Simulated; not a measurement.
# Ag2Ga2Ca, a composed functional: a self-consistent calculation at fixed positions

Program: an electronic-structure code (development build), plane waves with its own PAW datasets. The cell is a known structure type with other elements put in, at an estimated volume, with no exact symmetry. It was generated, and needn't be a real material.

## Input

Lengths are in Å, energies in eV and positions fractional. Keys for the starting density, mixing and convergence are left out.

```yaml
crystal:
  lattice:
    - [0.05416378, 4.54541233, -0.01316414]
    - [4.42638238, 0.05416378, 0.10617049]
    - [2.10627266, 2.31640392, -5.45611174]
  atoms:
    - { symbol: Ag, position: [0.736457, 0.23043, 0.517757] }
    - { symbol: Ag, position: [0.281932, 0.783507, 0.48738] }
    - { symbol: Ga, position: [0.370575, 0.358984, 0.199638] }
    - { symbol: Ga, position: [0.618882, 0.601499, 0.78247] }
    - { symbol: Ca, position: [0.996133, 0.991698, 0.002615] }
kpoints:
  mp_grid: { grid: [4, 4, 4], shift: [0.0, 0.5, 0.5] }
magnetization:
  spin_polarized: false
scf:
  occupations: { method: cold, width: 0.0294 }
  lower_state_search: "off"
hamiltonian:
  pseudopotentials: { kind: paw }
  xc: { exchange: { rpbe: 0.73, pbe: 0.27 }, correlation: pbesol }
basis:
  ecutwfc: 420
```

## Result

- Free energy: -24620.8520 eV per cell, -4924.1704 eV per atom (its zero depends on the PAW datasets)
- Energy extrapolated to zero smearing: -24620.8520 eV per cell
- Valence electrons: 74
- k-points at the start of the run: 32
- Spin: not polarised

Electrons near each atom are the smooth valence density's integral over a sphere (radii in Å: Ag 1.40, Ga 1.40, Ca 1.40). The spheres may overlap, only waves up to 11 Å⁻¹ are summed, and the values aren't ionic charges.

| Atom | Electrons |
|---|---|
| Ag 1 | 18.06 |
| Ag 2 | 18.05 |
| Ga 3 | 12.08 |
| Ga 4 | 12.10 |
| Ca 5 | 8.34 |

Long-wave Fourier components of the smooth valence density, as its integral over the cell times exp(-iG·r), in electrons:

| h k l | d, Å | Re | Im |
|---|---|---|---|
| 0 0 1 | 5.498 | -19.3 | 0.74 |
| 1 0 1 | 4.210 | -9.78 | -1.68 |
| 1 0 0 | 4.190 | -12.4 | -0.08 |
| 0 1 0 | 4.173 | -3.14 | -1.75 |
| 0 1 1 | 4.035 | -12.8 | -2.82 |
| 1 1 1 | 3.208 | -1.94 | 7.29 |
| 1 -1 0 | 3.131 | -1.81 | -1.49 |
| 0 1 -1 | 2.891 | 7.48 | 1.15 |
| 1 0 2 | 2.862 | 11.1 | 0.53 |
| 1 0 -1 | 2.844 | 19.7 | -0.21 |
| 1 1 0 | 2.808 | 28.5 | -1.86 |
| 1 -1 1 | 2.768 | 33.4 | -1.09 |
| 0 1 2 | 2.757 | 9.29 | 1.30 |
| 0 0 2 | 2.749 | 13.5 | -2.60 |

This state isn't known to be the ground state.
